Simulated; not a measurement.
# Tl4Sr2, PBE: a self-consistent calculation at fixed positions

Program: an electronic-structure code (development build), plane waves with its own PAW datasets. The cell matches entry 1527561 of the Crystallography Open Database, at 0.975 times its volume per atom.

## Input

Lengths are in Å, energies in eV and positions fractional. Keys for the starting density, mixing and convergence are left out.

```yaml
crystal:
  lattice:
    - [2.515675, 4.357273, 0.0]
    - [-2.515675, 4.357273, 0.0]
    - [0.0, 0.0, 8.14793]
  atoms:
    - { symbol: Tl, position: [0.3333, 0.3334, 0.452] }
    - { symbol: Tl, position: [0.6666, 0.6667, 0.952] }
    - { symbol: Tl, position: [0.3333, 0.3334, 0.048] }
    - { symbol: Tl, position: [0.6667, 0.6667, 0.548] }
    - { symbol: Sr, position: [0.0, 0.0, 0.25] }
    - { symbol: Sr, position: [0.0, 0.0, 0.75] }
kpoints:
  mp_grid: { grid: [4, 4, 3], shift: [0.0, 0.0, 0.0] }
magnetization:
  spin_polarized: false
scf:
  occupations: { method: fermi_dirac }
  lower_state_search: "off"
hamiltonian:
  pseudopotentials: { kind: paw }
  xc: pbe
basis:
  ecutwfc: 420
```

## Result

- Free energy: -52866.8361 eV per cell, -8811.1393 eV per atom (its zero depends on the PAW datasets)
- Energy extrapolated to zero smearing: -52866.8132 eV per cell
- Valence electrons: 72
- k-points at the start of the run: 17
- Spin: not polarised

Electrons near each atom are the smooth valence density's integral over a sphere (radii in Å: Tl 1.40, Sr 1.40). The spheres may overlap, only waves up to 11 Å⁻¹ are summed, and the values aren't ionic charges.

| Atom | Electrons |
|---|---|
| Tl 1 | 11.39 |
| Tl 2 | 11.39 |
| Tl 3 | 11.39 |
| Tl 4 | 11.39 |
| Sr 5 | 8.05 |
| Sr 6 | 8.05 |

Long-wave Fourier components of the smooth valence density, as its integral over the cell times exp(-iG·r), in electrons:

| h k l | d, Å | Re | Im |
|---|---|---|---|
| 0 1 0 | 4.357 | -5.89 | 0.01 |
| 1 0 0 | 4.357 | -5.89 | 0.00 |
| 1 1 0 | 4.357 | -5.89 | 0.00 |
| 0 0 2 | 4.074 | 17.3 | 0.00 |
| 0 1 1 | 3.842 | -8.97 | 0.00 |
| 0 1 -1 | 3.842 | 8.97 | 0.00 |
| 1 0 1 | 3.842 | -8.97 | 0.00 |
| 1 0 -1 | 3.842 | 8.96 | 0.00 |
| 1 1 1 | 3.842 | 8.97 | 0.00 |
| 1 1 -1 | 3.842 | -8.96 | 0.00 |
| 0 1 2 | 2.976 | -20.4 | 0.00 |
| 0 1 -2 | 2.976 | -20.4 | 0.00 |
| 1 0 2 | 2.976 | -20.3 | 0.00 |
| 1 0 -2 | 2.976 | -20.3 | 0.00 |

This state isn't known to be the ground state.
